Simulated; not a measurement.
# La4H8, LDA: a self-consistent calculation at fixed positions

Program: an electronic-structure code (development build), plane waves with its own PAW datasets. The cell is a known structure type with other elements put in, at an estimated volume, with no exact symmetry. It was generated, and needn't be a real material.

## Input

Lengths are in Å, energies in eV and positions fractional. Keys for the starting density, mixing and convergence are left out.

```yaml
crystal:
  lattice:
    - [6.35612925, 0.02618953, -0.02739128]
    - [0.01587977, 3.85002041, -0.02266058]
    - [-0.03144731, -0.04290561, 7.26816861]
  atoms:
    - { symbol: La, position: [0.294017, 0.172256, 0.901089] }
    - { symbol: La, position: [0.254308, 0.779713, 0.404844] }
    - { symbol: La, position: [0.794908, 0.257835, 0.614578] }
    - { symbol: La, position: [0.779755, 0.739122, 0.091147] }
    - { symbol: H, position: [0.620482, 0.234048, 0.904163] }
    - { symbol: H, position: [0.862908, 0.702272, 0.438895] }
    - { symbol: H, position: [0.123986, 0.244038, 0.573583] }
    - { symbol: H, position: [0.36095, 0.740411, 0.094091] }
    - { symbol: H, position: [0.080947, 0.258846, 0.127057] }
    - { symbol: H, position: [0.464521, 0.792896, 0.647234] }
    - { symbol: H, position: [0.551567, 0.294381, 0.293285] }
    - { symbol: H, position: [0.932506, 0.766311, 0.859973] }
kpoints:
  mp_grid: { grid: [3, 5, 3], shift: [0.0, 0.5, 0.0] }
magnetization:
  spin_polarized: false
scf:
  occupations: { method: methfessel_paxton, width: 0.0162 }
  lower_state_search: "off"
hamiltonian:
  pseudopotentials: { kind: paw }
  xc: lda
basis:
  ecutwfc: 420
```

## Result

- Free energy: -24433.8815 eV per cell, -2036.1568 eV per atom (its zero depends on the PAW datasets)
- Energy extrapolated to zero smearing: -24433.8815 eV per cell
- Valence electrons: 52
- k-points at the start of the run: 23
- Spin: not polarised

Electrons near each atom are the smooth valence density's integral over a sphere (radii in Å: La 1.40, H 0.66). The spheres may overlap, only waves up to 11 Å⁻¹ are summed, and the values aren't ionic charges.

| Atom | Electrons |
|---|---|
| La 1 | 8.29 |
| La 2 | 8.22 |
| La 3 | 8.24 |
| La 4 | 8.26 |
| H 5 | 0.67 |
| H 6 | 0.65 |
| H 7 | 0.67 |
| H 8 | 0.64 |
| H 9 | 0.61 |
| H 10 | 0.61 |
| H 11 | 0.56 |
| H 12 | 0.66 |

Long-wave Fourier components of the smooth valence density, as its integral over the cell times exp(-iG·r), in electrons:

| h k l | d, Å | Re | Im |
|---|---|---|---|
| 0 0 1 | 7.268 | 0.99 | 1.24 |
| 1 0 0 | 6.356 | 1.30 | -0.16 |
| 1 0 -1 | 4.805 | -1.02 | 1.15 |
| 1 0 1 | 4.764 | -3.23 | 0.66 |
| 0 1 0 | 3.850 | 2.95 | 0.51 |
| 0 0 2 | 3.634 | 7.28 | -0.57 |
| 0 1 -1 | 3.419 | -8.91 | -1.54 |
| 0 1 1 | 3.385 | 11.2 | 1.54 |
| 1 1 0 | 3.305 | -0.65 | -3.20 |
| 1 -1 0 | 3.281 | -1.12 | -4.19 |
| 2 0 0 | 3.178 | -13.8 | 6.28 |
| 1 0 -2 | 3.166 | -12.1 | 2.14 |
| 1 0 2 | 3.143 | 14.0 | -3.71 |
| 1 1 -1 | 3.025 | -12.4 | 2.22 |

This state isn't known to be the ground state.
